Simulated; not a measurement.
# Sr2S2Zn2P2, r2SCAN0: a self-consistent calculation at fixed positions

Program: an electronic-structure code (development build), plane waves with its own PAW datasets. The cell is a known structure type with other elements put in, at an estimated volume. It was generated, and needn't be a real material.

## Input

Lengths are in Å, energies in eV and positions fractional. Keys for the starting density, mixing and convergence are left out.

```yaml
crystal:
  lattice:
    - [4.24645, 0.0, 0.0]
    - [0.0, 4.24645, 0.0]
    - [0.0, 0.0, 9.491755]
  atoms:
    - { symbol: Sr, position: [0.25, 0.25, 0.3424] }
    - { symbol: Sr, position: [0.75, 0.75, 0.6576] }
    - { symbol: S, position: [0.25, 0.75, 0.5] }
    - { symbol: S, position: [0.75, 0.25, 0.5] }
    - { symbol: Zn, position: [0.25, 0.75, 0.0] }
    - { symbol: Zn, position: [0.75, 0.25, 0.0] }
    - { symbol: P, position: [0.75, 0.75, 0.1642] }
    - { symbol: P, position: [0.25, 0.25, 0.8358] }
kpoints:
  mp_grid: { grid: [3, 3, 1], shift: [0, 0, 0] }
magnetization:
  spin_polarized: false
scf:
  occupations: { method: methfessel_paxton, width: 0.036 }
hamiltonian:
  pseudopotentials: { kind: paw }
  xc: r2scan0
basis:
  ecutwfc: 500
```

## Result

The hybrid ran on the mesh above. Its free energy and density were then corrected to a 4×4×2 mesh, by adding the change that an r2SCAN run showed between the two meshes.

- Free energy: -17091.2756 eV per cell, -2136.4095 eV per atom (its zero depends on the PAW datasets)
- Valence electrons: 66
- k-points at the start of the run: 3
- Spin: not polarised

Electrons near each atom are the smooth valence density's integral over a sphere (radii in Å: Sr 1.40, S 1.32, Zn 1.40, P 1.39). The spheres may overlap, only waves up to 11 Å⁻¹ are summed, and the values aren't ionic charges.

| Atom | Electrons |
|---|---|
| Sr 1 | 8.29 |
| Sr 2 | 8.29 |
| S 3 | 5.49 |
| S 4 | 5.49 |
| Zn 5 | 11.12 |
| Zn 6 | 11.12 |
| P 7 | 4.33 |
| P 8 | 4.33 |

Long-wave Fourier components of the smooth valence density, as its integral over the cell times exp(-iG·r), in electrons:

| h k l | d, Å | Re | Im |
|---|---|---|---|
| 0 0 1 | 9.492 | 6.45 | 0.00 |
| 0 0 2 | 4.746 | 20.5 | 0.00 |
| 0 1 1 | 3.876 | -5.25 | 0.00 |
| 0 1 -1 | 3.876 | 5.25 | 0.00 |
| 1 0 1 | 3.876 | -5.25 | 0.00 |
| 1 0 -1 | 3.876 | 5.25 | 0.00 |
| 0 1 2 | 3.165 | 12.6 | 0.00 |
| 0 1 -2 | 3.165 | -12.6 | 0.00 |
| 1 0 2 | 3.165 | 12.6 | 0.00 |
| 1 0 -2 | 3.165 | -12.6 | 0.00 |
| 0 0 3 | 3.164 | 17.5 | 0.00 |
| 1 1 0 | 3.003 | 9.47 | 0.00 |
| 1 -1 0 | 3.003 | -9.47 | 0.00 |
| 1 1 1 | 2.863 | 14.7 | 0.00 |

This state isn't known to be the ground state.
